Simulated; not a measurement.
# K2Cu2O6, r2SCAN +U: a self-consistent calculation at fixed positions

Program: an electronic-structure code (development build), plane waves with its own PAW datasets. The cell is a known structure type with other elements put in, at an estimated volume. It was generated, and needn't be a real material.

## Input

Lengths are in Å, energies in eV and positions fractional. Keys for the starting density, mixing and convergence are left out.

```yaml
crystal:
  lattice:
    - [3.97748963, 0.0, 3.95593249]
    - [0.0, 3.92782308, 0.0]
    - [3.99146049, 0.0, -3.95593249]
  atoms:
    - { symbol: K, position: [0.39915, 0.0, 0.50085] }
    - { symbol: K, position: [0.89915, 0.0, 0.00085] }
    - { symbol: Cu, position: [0.39815, 0.5, 0.01785], spin: 1.0 }
    - { symbol: Cu, position: [0.89815, 0.5, 0.51785], spin: -1.0 }
    - { symbol: O, position: [0.38315, 0.0, 0.99015] }
    - { symbol: O, position: [0.88315, 0.0, 0.49015] }
    - { symbol: O, position: [0.13905, 0.5, 0.24305] }
    - { symbol: O, position: [0.63905, 0.5, 0.74305] }
    - { symbol: O, position: [0.13695, 0.5, 0.73995] }
    - { symbol: O, position: [0.63695, 0.5, 0.23995] }
kpoints:
  mp_grid: { grid: [3, 5, 3], shift: [0.0, 0.0, 0.0] }
magnetization:
  spin_polarized: true
scf:
  occupations: { method: tetrahedron }
hamiltonian:
  pseudopotentials: { kind: paw }
  xc: r2scan
  hubbard:
    projectors: all-electron-ortho-atomic
    sites: [{ species: Cu, l: d, u_eff: 4.29 }]
basis:
  ecutwfc: 500
```

## Result

- Free energy: -19744.6311 eV per cell, -1974.4631 eV per atom (its zero depends on the PAW datasets)
- Valence electrons: 92
- k-points at the start of the run: 15
- Spin: collinear
- Total spin moment of the cell: about 4.8 μB

Electrons near each atom are the smooth valence density's integral over a sphere (radii in Å: K 1.40, Cu 1.40, O 0.95). The spheres may overlap, only waves up to 11 Å⁻¹ are summed, and the values aren't ionic charges. The spin moments are the program's own, from other spheres that don't overlap.

| Atom | Electrons | Spin moment, μB |
|---|---|---|
| K 1 | 7.91 | 0.00 |
| K 2 | 7.91 | 0.00 |
| Cu 3 | 19.30 | 0.79 |
| Cu 4 | 19.26 | -0.52 |
| O 5 | 5.47 | 0.83 |
| O 6 | 5.49 | 0.49 |
| O 7 | 5.43 | 0.82 |
| O 8 | 5.44 | 0.70 |
| O 9 | 5.49 | 0.53 |
| O 10 | 5.48 | 0.71 |

Long-wave Fourier components of the smooth valence density, as its integral over the cell times exp(-iG·r), in electrons:

| h k l | d, Å | Re | Im |
|---|---|---|---|
| 1 0 0 | 5.610 | 0.02 | 0.00 |
| 1 0 1 | 3.985 | -24.6 | -15.6 |
| 1 0 -1 | 3.956 | -21.1 | -20.5 |
| 0 1 0 | 3.928 | -29.3 | 0.00 |
| 0 1 1 | 3.219 | -0.06 | -0.09 |
| 0 1 -1 | 3.219 | -0.06 | 0.09 |
| 1 1 0 | 3.217 | 0.12 | -0.03 |
| 1 -1 0 | 3.217 | 0.12 | -0.03 |
| 0 0 2 | 2.810 | 28.4 | -7.09 |
| 2 0 0 | 2.805 | 8.97 | 27.6 |
| 1 1 1 | 2.797 | 25.9 | 13.2 |
| 1 -1 1 | 2.797 | 25.9 | 13.2 |
| 1 1 -1 | 2.787 | 21.4 | 19.4 |
| 1 -1 -1 | 2.787 | 21.4 | 19.4 |

A later search on this cell and these settings reached a state 10 meV per atom lower, so the state above isn't the ground state.
